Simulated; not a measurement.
# O6B2P2Na4, a composed functional: a self-consistent calculation at fixed positions

Program: an electronic-structure code (development build), plane waves with its own PAW datasets. The cell is a known structure type with other elements put in, at an estimated volume. It was generated, and needn't be a real material.

## Input

Lengths are in Å, energies in eV and positions fractional. Keys for the starting density, mixing and convergence are left out.

```yaml
crystal:
  lattice:
    - [5.777609, 0.0, 0.0]
    - [0.0, 5.347191, 0.0]
    - [0.0, 0.0, 5.166575]
  atoms:
    - { symbol: O, position: [0.25, 0.9556, 0.6512] }
    - { symbol: O, position: [0.25, 0.5444, 0.6512] }
    - { symbol: O, position: [0.75, 0.0444, 0.3488] }
    - { symbol: O, position: [0.75, 0.4556, 0.3488] }
    - { symbol: B, position: [0.25, 0.75, 0.7817] }
    - { symbol: B, position: [0.75, 0.25, 0.2183] }
    - { symbol: O, position: [0.25, 0.75, 0.0279] }
    - { symbol: O, position: [0.75, 0.25, 0.9721] }
    - { symbol: P, position: [0.75, 0.75, 0.8694] }
    - { symbol: P, position: [0.25, 0.25, 0.1306] }
    - { symbol: Na, position: [0.482, 0.75, 0.3581] }
    - { symbol: Na, position: [0.018, 0.75, 0.3581] }
    - { symbol: Na, position: [0.982, 0.25, 0.6419] }
    - { symbol: Na, position: [0.518, 0.25, 0.6419] }
kpoints:
  mp_grid: { grid: [3, 4, 4], shift: [0.5, 0.0, 0.0] }
magnetization:
  spin_polarized: false
scf:
  occupations: { method: fermi_dirac, width: 0.1071 }
  lower_state_search: "off"
hamiltonian:
  pseudopotentials: { kind: paw }
  xc: { exchange: r2scan, correlation: pbesol }
basis:
  ecutwfc: 500
```

## Result

- Free energy: -11218.3448 eV per cell, -801.3103 eV per atom (its zero depends on the PAW datasets)
- Energy extrapolated to zero smearing: -11218.1710 eV per cell
- Valence electrons: 88
- k-points at the start of the run: 18
- Spin: not polarised

Electrons near each atom are the smooth valence density's integral over a sphere (radii in Å: O 0.95, B 1.15, P 1.39, Na 1.40). The spheres may overlap, only waves up to 11 Å⁻¹ are summed, and the values aren't ionic charges.

| Atom | Electrons |
|---|---|
| O 1 | 5.97 |
| O 2 | 5.97 |
| O 3 | 5.97 |
| O 4 | 5.97 |
| B 5 | 6.71 |
| B 6 | 6.71 |
| O 7 | 5.91 |
| O 8 | 5.91 |
| P 9 | 3.74 |
| P 10 | 3.74 |
| Na 11 | 8.70 |
| Na 12 | 8.70 |
| Na 13 | 8.70 |
| Na 14 | 8.70 |

Long-wave Fourier components of the smooth valence density, as its integral over the cell times exp(-iG·r), in electrons:

| h k l | d, Å | Re | Im |
|---|---|---|---|
| 0 0 1 | 5.167 | -16.5 | 0.00 |
| 1 1 0 | 3.924 | 17.5 | 0.00 |
| 1 -1 0 | 3.924 | -17.5 | 0.00 |
| 1 0 1 | 3.851 | 12.1 | 0.00 |
| 1 0 -1 | 3.851 | -12.1 | 0.00 |
| 0 1 1 | 3.716 | 13.2 | 0.00 |
| 0 1 -1 | 3.716 | -13.2 | 0.00 |
| 1 1 1 | 3.125 | 2.30 | 0.00 |
| 1 1 -1 | 3.125 | 2.30 | 0.00 |
| 1 -1 1 | 3.125 | -2.30 | 0.00 |
| 1 -1 -1 | 3.125 | -2.30 | 0.00 |
| 2 0 0 | 2.889 | -5.97 | 0.00 |
| 0 2 0 | 2.674 | -24.1 | 0.00 |
| 0 0 2 | 2.583 | -4.81 | 0.00 |

This state isn't known to be the ground state.
